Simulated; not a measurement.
# K7F8, r2SCAN: a self-consistent calculation at fixed positions

Program: an electronic-structure code (development build), plane waves with its own PAW datasets. The cell is a crystal's, with a point defect. It was generated, and needn't be a real material.

## Input

Lengths are in Å, energies in eV and positions fractional. Keys for the starting density, mixing and convergence are left out.

```yaml
crystal:
  lattice:
    - [0.0, 5.42121156, 5.42121156]
    - [5.42121156, 0.0, 5.42121156]
    - [5.42121156, 5.42121156, 0.0]
  atoms:
    - { symbol: K, position: [0.0, 0.0, 0.5] }
    - { symbol: K, position: [0.0, 0.5, 0.0] }
    - { symbol: K, position: [0.0, 0.5, 0.5] }
    - { symbol: K, position: [0.5, 0.0, 0.0] }
    - { symbol: K, position: [0.5, 0.0, 0.5] }
    - { symbol: K, position: [0.5, 0.5, 0.0] }
    - { symbol: K, position: [0.5, 0.5, 0.5] }
    - { symbol: F, position: [0.25, 0.25, 0.25] }
    - { symbol: F, position: [0.25, 0.25, 0.75], spin: 0.1667 }
    - { symbol: F, position: [0.25, 0.75, 0.25], spin: 0.1667 }
    - { symbol: F, position: [0.25, 0.75, 0.75], spin: 0.1667 }
    - { symbol: F, position: [0.75, 0.25, 0.25], spin: 0.1667 }
    - { symbol: F, position: [0.75, 0.25, 0.75], spin: 0.1667 }
    - { symbol: F, position: [0.75, 0.75, 0.25], spin: 0.1667 }
    - { symbol: F, position: [0.75, 0.75, 0.75] }
kpoints:
  mp_grid: { grid: [3, 3, 3], shift: [0.0, 0.0, 0.0] }
magnetization:
  spin_polarized: true
scf:
  occupations: { method: gaussian, width: 0.022 }
hamiltonian:
  pseudopotentials: { kind: paw }
  xc: r2scan
basis:
  ecutwfc: 500
```

## Result

- Free energy: -17292.0946 eV per cell, -1152.8063 eV per atom (its zero depends on the PAW datasets)
- Energy extrapolated to zero smearing: -17292.0923 eV per cell
- Valence electrons: 119
- k-points at the start of the run: 4
- Spin: collinear
- Total spin moment of the cell: about 1.0 μB

Electrons near each atom are the smooth valence density's integral over a sphere (radii in Å: K 1.40, F 0.96). The spheres may overlap, only waves up to 11 Å⁻¹ are summed, and the values aren't ionic charges. The spin moments are the program's own, from other spheres that don't overlap.

| Atom | Electrons | Spin moment, μB |
|---|---|---|
| K 1 | 7.85 | 0.00 |
| K 2 | 7.85 | 0.00 |
| K 3 | 7.85 | 0.00 |
| K 4 | 7.85 | 0.00 |
| K 5 | 7.85 | 0.00 |
| K 6 | 7.85 | 0.00 |
| K 7 | 7.85 | 0.01 |
| F 8 | 6.70 | 0.01 |
| F 9 | 6.64 | 0.17 |
| F 10 | 6.64 | 0.17 |
| F 11 | 6.64 | 0.17 |
| F 12 | 6.64 | 0.17 |
| F 13 | 6.64 | 0.17 |
| F 14 | 6.64 | 0.17 |
| F 15 | 6.70 | 0.01 |

Long-wave Fourier components of the smooth valence density, as its integral over the cell times exp(-iG·r), in electrons:

| h k l | d, Å | Re | Im |
|---|---|---|---|
| 0 0 1 | 6.260 | -7.43 | 0.00 |
| 0 1 0 | 6.260 | -7.43 | 0.00 |
| 1 0 0 | 6.260 | -7.43 | 0.00 |
| 1 1 1 | 6.260 | -7.43 | 0.00 |
| 0 1 1 | 5.421 | -7.25 | 0.00 |
| 1 0 1 | 5.421 | -7.25 | 0.00 |
| 1 1 0 | 5.421 | -7.25 | 0.00 |
| 1 2 1 | 3.833 | -5.98 | 0.00 |
| 2 1 1 | 3.833 | -5.98 | 0.00 |
| 0 1 -1 | 3.833 | -5.98 | 0.00 |
| 1 0 -1 | 3.833 | -5.98 | 0.00 |
| 1 1 2 | 3.833 | -5.98 | 0.00 |
| 1 -1 0 | 3.833 | -5.98 | 0.00 |
| 0 1 2 | 3.269 | -5.43 | 0.00 |

This state isn't known to be the ground state.
